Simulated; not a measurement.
# Se4Ge4, a composed functional: a self-consistent calculation at fixed positions

Program: an electronic-structure code (development build), plane waves with its own PAW datasets. The cell is a known structure type with other elements put in, then strained and with its atoms displaced. It was generated, and needn't be a real material.

## Input

Lengths are in Å, energies in eV and positions fractional. Keys for the starting density, mixing and convergence are left out.

```yaml
crystal:
  lattice:
    - [10.359917, -0.164603, 0.318948]
    - [-0.060393, 3.97899, -0.072081]
    - [0.124563, -0.076726, 4.130794]
  atoms:
    - { symbol: Se, position: [0.379085, 0.253838, 0.011827] }
    - { symbol: Se, position: [0.151087, 0.77827, 0.516154] }
    - { symbol: Se, position: [0.869933, 0.252528, 0.458086] }
    - { symbol: Se, position: [0.640455, 0.774019, 0.024002] }
    - { symbol: Ge, position: [0.119701, 0.272241, 0.09892] }
    - { symbol: Ge, position: [0.368697, 0.721548, 0.533449] }
    - { symbol: Ge, position: [0.614641, 0.316332, 0.370206] }
    - { symbol: Ge, position: [0.897824, 0.676368, 0.998698] }
kpoints:
  mp_grid: { grid: [2, 5, 5], shift: [0.0, 0.5, 0.5] }
magnetization:
  spin_polarized: false
scf:
  occupations: { method: fermi_dirac, width: 0.1438 }
  lower_state_search: "off"
hamiltonian:
  pseudopotentials: { kind: paw }
  xc: { exchange: { pbe: 0.58, rpw86: 0.42 }, correlation: pbe }
basis:
  ecutwfc: 420
```

## Result

- Free energy: -39165.4503 eV per cell, -4895.6813 eV per atom (its zero depends on the PAW datasets)
- Energy extrapolated to zero smearing: -39165.4110 eV per cell
- Valence electrons: 120
- k-points at the start of the run: 26
- Spin: not polarised

Electrons near each atom are the smooth valence density's integral over a sphere (radii in Å: Se 1.40, Ge 1.40). The spheres may overlap, only waves up to 11 Å⁻¹ are summed, and the values aren't ionic charges.

| Atom | Electrons |
|---|---|
| Se 1 | 14.96 |
| Se 2 | 15.15 |
| Se 3 | 15.00 |
| Se 4 | 15.10 |
| Ge 5 | 12.62 |
| Ge 6 | 12.79 |
| Ge 7 | 12.78 |
| Ge 8 | 12.61 |

Long-wave Fourier components of the smooth valence density, as its integral over the cell times exp(-iG·r), in electrons:

| h k l | d, Å | Re | Im |
|---|---|---|---|
| 1 0 0 | 10.342 | -0.12 | -2.12 |
| 2 0 0 | 5.171 | -2.42 | 0.59 |
| 0 0 1 | 4.123 | 1.92 | -17.0 |
| 0 1 0 | 3.976 | -9.18 | -0.58 |
| 1 0 1 | 3.912 | 2.34 | 5.81 |
| 1 0 -1 | 3.753 | -10.9 | 5.27 |
| 1 -1 0 | 3.748 | -2.35 | -3.52 |
| 1 1 0 | 3.675 | 1.96 | -3.60 |
| 3 0 0 | 3.447 | 1.42 | 4.59 |
| 2 0 1 | 3.322 | -6.00 | -2.77 |
| 2 -1 0 | 3.198 | -9.82 | 1.06 |
| 2 0 -1 | 3.133 | 17.6 | -0.09 |
| 2 1 0 | 3.108 | 4.14 | -10.2 |
| 0 1 -1 | 2.914 | 15.4 | -5.80 |

This state isn't known to be the ground state.
